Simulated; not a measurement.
# KIrSc2, a composed functional: a self-consistent calculation at fixed positions

Program: an electronic-structure code (development build), plane waves with its own PAW datasets. The cell is a known structure type with other elements put in, then strained and with its atoms displaced. It was generated, and needn't be a real material.

## Input

Lengths are in Å, energies in eV and positions fractional. Keys for the starting density, mixing and convergence are left out.

```yaml
crystal:
  lattice:
    - [3.883258, -0.007385, 0.061573]
    - [-1.948024, 3.400374, -0.042584]
    - [-1.832916, 1.111395, 6.99872]
  atoms:
    - { symbol: K, position: [0.991998, 0.005923, 0.008276] }
    - { symbol: Ir, position: [0.489347, 0.50142, 0.510095], spin: 1.0 }
    - { symbol: Sc, position: [0.220361, 0.761245, 0.706676] }
    - { symbol: Sc, position: [0.774245, 0.246862, 0.288478] }
kpoints:
  mp_grid: { grid: [5, 5, 3], shift: [0, 0, 0] }
magnetization:
  spin_polarized: true
scf:
  occupations: { method: cold, width: 0.0678 }
hamiltonian:
  pseudopotentials: { kind: paw }
  xc: { preset: r2scan0, exx: 0.258 }
basis:
  ecutwfc: 500
```

## Result

- Free energy: -17765.6514 eV per cell, -4441.4128 eV per atom (its zero depends on the PAW datasets)
- Energy extrapolated to zero smearing: -17765.6514 eV per cell
- Valence electrons: 48
- k-points at the start of the run: 38
- Spin: collinear, with every site's spin moment under 0.01 μB

Electrons near each atom are the smooth valence density's integral over a sphere (radii in Å: K 1.40, Ir 1.40, Sc 1.40). The spheres may overlap, only waves up to 11 Å⁻¹ are summed, and the values aren't ionic charges.

| Atom | Electrons |
|---|---|
| K 1 | 8.02 |
| Ir 2 | 16.10 |
| Sc 3 | 9.54 |
| Sc 4 | 9.44 |

Long-wave Fourier components of the smooth valence density, as its integral over the cell times exp(-iG·r), in electrons:

| h k l | d, Å | Re | Im |
|---|---|---|---|
| 0 0 1 | 7.031 | -12.7 | 0.52 |
| 0 0 2 | 3.515 | 4.79 | -2.44 |
| 0 1 0 | 3.357 | -5.12 | -0.10 |
| 1 0 0 | 3.336 | -3.39 | -0.46 |
| 1 -1 -1 | 3.317 | -5.04 | -0.77 |
| 1 -1 0 | 3.244 | 3.19 | 0.74 |
| 0 1 1 | 3.227 | 3.14 | -1.12 |
| 1 0 -1 | 3.184 | 2.76 | 1.91 |
| 1 0 1 | 2.868 | 25.0 | 0.39 |
| 0 1 -1 | 2.864 | 25.4 | 0.11 |
| 1 -1 -2 | 2.804 | 24.6 | 2.85 |
| 1 -1 1 | 2.676 | 0.97 | 0.34 |
| 0 1 2 | 2.637 | 1.00 | 0.57 |
| 1 0 -2 | 2.600 | -0.13 | -1.01 |

This state isn't known to be the ground state.
